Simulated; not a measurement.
# Zn2S2, Hartree-Fock: a self-consistent calculation at fixed positions

Program: an electronic-structure code (development build), plane waves with its own PAW datasets. The cell is strained, with displaced atoms. It was generated, and needn't be a real material.

## Input

Lengths are in Å, energies in eV and positions fractional. Keys for the starting density, mixing and convergence are left out.

```yaml
crystal:
  lattice:
    - [-5.433959, 2.707286, 2.761245]
    - [2.672856, 0.032671, 2.640327]
    - [2.704587, 2.681562, 0.000939]
  atoms:
    - { symbol: Zn, position: [0.138912, 0.41497, 0.390059] }
    - { symbol: Zn, position: [0.64335, 0.814001, 0.013635] }
    - { symbol: S, position: [0.009349, 0.016375, 0.002899] }
    - { symbol: S, position: [0.503584, 0.470638, 0.477712] }
kpoints:
  mp_grid: { grid: [2, 3, 3], shift: [0, 0, 0] }
magnetization:
  spin_polarized: false
scf:
  occupations: { method: methfessel_paxton, width: 0.0273 }
hamiltonian:
  pseudopotentials: { kind: paw }
  xc: hf
basis:
  ecutwfc: 420
```

## Result

The hybrid ran on the mesh above. Its free energy and density were then corrected to a 3×6×6 mesh, by adding the change that a PBE run showed between the two meshes.

- Free energy: -8340.1275 eV per cell, -2085.0319 eV per atom (its zero depends on the PAW datasets)
- Valence electrons: 36
- k-points at the start of the run: 10
- Spin: not polarised

Electrons near each atom are the smooth valence density's integral over a sphere (radii in Å: Zn 1.40, S 1.32). The spheres may overlap, only waves up to 11 Å⁻¹ are summed, and the values aren't ionic charges.

| Atom | Electrons |
|---|---|
| Zn 1 | 11.46 |
| Zn 2 | 11.72 |
| S 3 | 5.59 |
| S 4 | 5.82 |

Long-wave Fourier components of the smooth valence density, as its integral over the cell times exp(-iG·r), in electrons:

| h k l | d, Å | Re | Im |
|---|---|---|---|
| 1 0 0 | 6.290 | 0.20 | 0.00 |
| 1 -1 -1 | 3.241 | -0.73 | 1.69 |
| 0 0 1 | 3.220 | 1.94 | -6.86 |
| 0 1 0 | 3.184 | -4.07 | 2.74 |
| 2 0 0 | 3.145 | 2.45 | -17.4 |
| 0 1 1 | 3.101 | 12.5 | 16.2 |
| 1 0 -1 | 3.099 | -0.18 | 14.2 |
| 1 -1 0 | 3.051 | 8.23 | 15.4 |
| 2 -1 -1 | 2.702 | -11.4 | -4.24 |
| 1 0 1 | 2.679 | -7.95 | 8.19 |
| 1 1 0 | 2.669 | -10.9 | 0.53 |
| 2 0 -1 | 2.482 | 4.75 | -2.36 |
| 1 1 1 | 2.475 | -0.28 | 0.44 |
| 2 -1 0 | 2.449 | -2.49 | 4.83 |

This state isn't known to be the ground state.
